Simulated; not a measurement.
# CoO2H, a composed functional: a self-consistent calculation at fixed positions

Program: an electronic-structure code (development build), plane waves with its own PAW datasets. The cell matches entry 9009884 of the Crystallography Open Database, at 1.041 times its volume per atom.

## Input

Lengths are in Å, energies in eV and positions fractional. Keys for the starting density, mixing and convergence are left out.

```yaml
crystal:
  lattice:
    - [2.889395, 0.0, 0.0]
    - [-1.444697, 2.502291, 0.0]
    - [-1.444697, 0.834094, 4.442361]
  atoms:
    - { symbol: Co, position: [0.0, 0.0, 0.0] }
    - { symbol: O, position: [0.4051, 0.5949, 0.2153] }
    - { symbol: O, position: [0.5949, 0.4051, 0.7847] }
    - { symbol: H, position: [0.5, 0.5, 0.5] }
kpoints:
  mp_grid: { grid: [7, 7, 4], shift: [0.5, 0.5, 0.0] }
magnetization:
  spin_polarized: false
scf:
  occupations: { method: gaussian, width: 0.0917 }
  lower_state_search: "off"
hamiltonian:
  pseudopotentials: { kind: paw }
  xc: { exchange: b88, correlation: lyp }
basis:
  ecutwfc: 420
```

## Result

- Free energy: -6288.2201 eV per cell, -1572.0550 eV per atom (its zero depends on the PAW datasets)
- Energy extrapolated to zero smearing: -6288.2201 eV per cell
- Valence electrons: 30
- k-points at the start of the run: 60
- Spin: not polarised

Electrons near each atom are the smooth valence density's integral over a sphere (radii in Å: Co 1.39, O 0.95, H 0.66). The spheres may overlap, only waves up to 11 Å⁻¹ are summed, and the values aren't ionic charges.

| Atom | Electrons |
|---|---|
| Co 1 | 17.75 |
| O 2 | 5.75 |
| O 3 | 5.75 |
| H 4 | 0.72 |

Long-wave Fourier components of the smooth valence density, as its integral over the cell times exp(-iG·r), in electrons:

| h k l | d, Å | Re | Im |
|---|---|---|---|
| 0 0 1 | 4.442 | 16.0 | 0.00 |
| 0 1 0 | 2.459 | 4.44 | 0.00 |
| 1 0 0 | 2.459 | 4.44 | 0.00 |
| 1 -1 -1 | 2.459 | 4.44 | 0.00 |
| 0 1 1 | 2.343 | 13.9 | 0.00 |
| 1 -1 0 | 2.343 | 13.9 | 0.00 |
| 1 0 -1 | 2.343 | 13.9 | 0.00 |
| 0 0 2 | 2.221 | 4.48 | 0.00 |
| 0 1 -1 | 2.001 | 5.51 | 0.00 |
| 1 -1 -2 | 2.001 | 5.51 | 0.00 |
| 1 0 1 | 2.001 | 5.51 | 0.00 |
| 0 1 2 | 1.824 | 13.7 | 0.00 |
| 1 -1 1 | 1.824 | 13.7 | 0.00 |
| 1 0 -2 | 1.824 | 13.7 | 0.00 |

This state isn't known to be the ground state.
